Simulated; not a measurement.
# K2LiAlO6, Hartree-Fock: a self-consistent calculation at fixed positions

Program: an electronic-structure code (development build), plane waves with its own PAW datasets. The cell is a known structure type with other elements put in, at an estimated volume. It was generated, and needn't be a real material.

## Input

Lengths are in Å, energies in eV and positions fractional. Keys for the starting density, mixing and convergence are left out.

```yaml
crystal:
  lattice:
    - [0.0, 3.704284, 3.704284]
    - [3.704284, 0.0, 3.704284]
    - [3.704284, 3.704284, 0.0]
  atoms:
    - { symbol: K, position: [0.25, 0.25, 0.25] }
    - { symbol: K, position: [0.75, 0.75, 0.75] }
    - { symbol: Li, position: [0.5, 0.5, 0.5] }
    - { symbol: Al, position: [0.0, 0.0, 0.0] }
    - { symbol: O, position: [0.7689, 0.2311, 0.2311] }
    - { symbol: O, position: [0.2311, 0.7689, 0.2311] }
    - { symbol: O, position: [0.2311, 0.7689, 0.7689] }
    - { symbol: O, position: [0.7689, 0.2311, 0.7689] }
    - { symbol: O, position: [0.2311, 0.2311, 0.7689] }
    - { symbol: O, position: [0.7689, 0.7689, 0.2311] }
kpoints:
  mp_grid: { grid: [3, 3, 3], shift: [0, 0, 0] }
magnetization:
  spin_polarized: false
scf:
  occupations: { method: fermi_dirac }
hamiltonian:
  pseudopotentials: { kind: paw }
  xc: hf
basis:
  ecutwfc: 420
```

## Result

The hybrid ran on the mesh above. Its free energy and density were then corrected to a 4×4×4 mesh, by adding the change that a PBE run showed between the two meshes.

- Free energy: -7105.6634 eV per cell, -710.5663 eV per atom (its zero depends on the PAW datasets)
- Valence electrons: 60
- k-points at the start of the run: 4
- Spin: not polarised

Electrons near each atom are the smooth valence density's integral over a sphere (radii in Å: K 1.40, Li 1.40, Al 1.40, O 0.95). The spheres may overlap, only waves up to 11 Å⁻¹ are summed, and the values aren't ionic charges.

| Atom | Electrons |
|---|---|
| K 1 | 8.04 |
| K 2 | 8.04 |
| Li 3 | 3.98 |
| Al 4 | 7.22 |
| O 5 | 5.57 |
| O 6 | 5.57 |
| O 7 | 5.57 |
| O 8 | 5.57 |
| O 9 | 5.57 |
| O 10 | 5.57 |

Long-wave Fourier components of the smooth valence density, as its integral over the cell times exp(-iG·r), in electrons:

| h k l | d, Å | Re | Im |
|---|---|---|---|
| 0 0 1 | 4.277 | 2.77 | 0.00 |
| 0 1 0 | 4.277 | 2.77 | 0.00 |
| 1 0 0 | 4.277 | 2.77 | 0.00 |
| 1 1 1 | 4.277 | 2.77 | 0.00 |
| 0 1 1 | 3.704 | 1.32 | 0.00 |
| 1 0 1 | 3.704 | 1.32 | 0.00 |
| 1 1 0 | 3.704 | 1.32 | 0.00 |
| 0 1 -1 | 2.619 | 3.44 | 0.00 |
| 1 0 -1 | 2.619 | 3.44 | 0.00 |
| 1 1 2 | 2.619 | 3.44 | 0.00 |
| 1 -1 0 | 2.619 | 3.44 | 0.00 |
| 1 2 1 | 2.619 | 3.44 | 0.00 |
| 2 1 1 | 2.619 | 3.44 | 0.00 |
| 0 1 2 | 2.234 | -2.33 | 0.00 |

This state isn't known to be the ground state.
